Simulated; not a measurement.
# YbBiAu, a composed functional: a self-consistent calculation at fixed positions

Program: an electronic-structure code (development build), plane waves with its own PAW datasets. The cell is strained, with displaced atoms. It was generated, and needn't be a real material.

## Input

Lengths are in Å, energies in eV and positions fractional. Keys for the starting density, mixing and convergence are left out.

```yaml
crystal:
  lattice:
    - [0.000978, 3.288279, 3.292233]
    - [3.290948, -0.000389, 3.2936]
    - [3.291497, 3.290195, -0.000938]
  atoms:
    - { symbol: Yb, position: [0.230049, 0.275898, 0.23346], spin: 1.0 }
    - { symbol: Bi, position: [0.499434, 0.505472, 0.457211] }
    - { symbol: Au, position: [0.001087, 0.981382, 0.041813] }
kpoints:
  mp_grid: { grid: [5, 5, 5], shift: [0, 0, 0] }
magnetization:
  spin_polarized: true
scf:
  occupations: { method: gaussian, width: 0.0121 }
hamiltonian:
  pseudopotentials: { kind: paw }
  xc:
    exchange: hjs_pbesol
    correlation: pbesol
    exx: { coeff: 0.272, omega: 0.188 }
basis:
  ecutwfc: 420
```

## Result

- Free energy: -39047.8985 eV per cell, -13015.9662 eV per atom (its zero depends on the PAW datasets)
- Energy extrapolated to zero smearing: -39047.8985 eV per cell
- Valence electrons: 58
- k-points at the start of the run: 63
- Spin: collinear
- Total spin moment of the cell: about 1.1 μB

Electrons near each atom are the smooth valence density's integral over a sphere (radii in Å: Yb 1.40, Bi 1.40, Au 1.40). The spheres may overlap, only waves up to 11 Å⁻¹ are summed, and the values aren't ionic charges. The spin moments are the program's own, from other spheres that don't overlap.

| Atom | Electrons | Spin moment, μB |
|---|---|---|
| Yb 1 | 22.19 | 1.00 |
| Bi 2 | 13.16 | 0.01 |
| Au 3 | 17.99 | 0.01 |

Long-wave Fourier components of the smooth valence density, as its integral over the cell times exp(-iG·r), in electrons:

| h k l | d, Å | Re | Im |
|---|---|---|---|
| 0 0 1 | 3.802 | 5.86 | -24.5 |
| 0 1 0 | 3.801 | 1.00 | -16.1 |
| 1 1 1 | 3.800 | 3.00 | 13.8 |
| 1 0 0 | 3.799 | 6.38 | -18.3 |
| 1 1 0 | 3.293 | 4.17 | 1.77 |
| 0 1 1 | 3.291 | 3.90 | 1.21 |
| 1 0 1 | 3.289 | 3.90 | -4.95 |
| 0 1 -1 | 2.328 | 26.8 | -1.97 |
| 1 2 1 | 2.328 | 27.8 | -0.47 |
| 1 0 -1 | 2.328 | 27.6 | 1.06 |
| 1 1 2 | 2.327 | 26.4 | 1.46 |
| 2 1 1 | 2.327 | 27.4 | 2.50 |
| 1 -1 0 | 2.326 | 27.4 | 2.95 |
| 1 1 -1 | 1.986 | 0.76 | -7.69 |

This state isn't known to be the ground state.
